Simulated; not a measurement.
# Eu3PbO4CsCl, r2SCAN: a self-consistent calculation at fixed positions

Program: an electronic-structure code (development build), plane waves with its own PAW datasets. The cell is a stack of two films. It was generated, and needn't be a real material.

## Input

Lengths are in Å, energies in eV and positions fractional. Keys for the starting density, mixing and convergence are left out.

```yaml
crystal:
  lattice:
    - [4.668395, 0.039502, 0.137294]
    - [0.11153, 4.766041, -0.099801]
    - [0.290563, -0.21575, 10.14984]
  atoms:
    - { symbol: Eu, position: [0.754365, 0.214455, 0.137222] }
    - { symbol: Eu, position: [0.755146, 0.701688, 0.408363] }
    - { symbol: Eu, position: [0.256525, 0.721921, 0.135306] }
    - { symbol: Pb, position: [0.227277, 0.202872, 0.4202] }
    - { symbol: O, position: [0.742035, 0.715529, 0.137172] }
    - { symbol: Cs, position: [0.507433, 0.261976, 0.683155] }
    - { symbol: Cl, position: [0.004326, 0.730433, 0.865898] }
    - { symbol: O, position: [0.040043, 0.417009, 0.882209] }
    - { symbol: O, position: [0.043622, 0.785859, 0.730541] }
    - { symbol: O, position: [0.674995, 0.800006, 0.891284] }
kpoints:
  mp_grid: { grid: [4, 4, 2], shift: [0.0, 0.5, 0.5] }
magnetization:
  spin_polarized: false
scf:
  occupations: { method: fermi_dirac }
  lower_state_search: standard
hamiltonian:
  pseudopotentials: { kind: paw }
  xc: r2scan
basis:
  ecutwfc: 500
```

## Result

- Free energy: -47280.9438 eV per cell, -4728.0944 eV per atom (its zero depends on the PAW datasets)
- Energy extrapolated to zero smearing: -47280.7388 eV per cell
- Valence electrons: 105
- k-points at the start of the run: 16
- Spin: not polarised

Electrons near each atom are the smooth valence density's integral over a sphere (radii in Å: Eu 1.40, Pb 1.40, O 0.95, Cs 1.40, Cl 1.28). The spheres may overlap, only waves up to 11 Å⁻¹ are summed, and the values aren't ionic charges.

| Atom | Electrons |
|---|---|
| Eu 1 | 14.82 |
| Eu 2 | 14.73 |
| Eu 3 | 14.87 |
| Pb 4 | 12.22 |
| O 5 | 5.72 |
| Cs 6 | 6.74 |
| Cl 7 | 9.01 |
| O 8 | 5.86 |
| O 9 | 6.02 |
| O 10 | 5.79 |

Long-wave Fourier components of the smooth valence density, as its integral over the cell times exp(-iG·r), in electrons:

| h k l | d, Å | Re | Im |
|---|---|---|---|
| 0 0 1 | 10.130 | 8.93 | -18.1 |
| 0 0 2 | 5.065 | -1.44 | -0.15 |
| 0 1 0 | 4.762 | -4.06 | 14.3 |
| 1 0 0 | 4.660 | 8.80 | 9.63 |
| 0 1 -1 | 4.383 | -2.81 | 9.43 |
| 1 0 1 | 4.332 | 9.63 | 9.57 |
| 0 1 1 | 4.239 | -1.87 | 7.95 |
| 1 0 -1 | 4.142 | -0.85 | -0.66 |
| 0 1 -2 | 3.547 | 4.55 | 1.11 |
| 1 0 2 | 3.535 | -2.46 | 10.4 |
| 0 1 2 | 3.397 | -5.86 | -5.80 |
| 1 1 0 | 3.388 | -8.47 | 5.25 |
| 0 0 3 | 3.377 | -23.9 | -28.8 |
| 1 0 -2 | 3.333 | -0.49 | -8.51 |

This state isn't known to be the ground state.
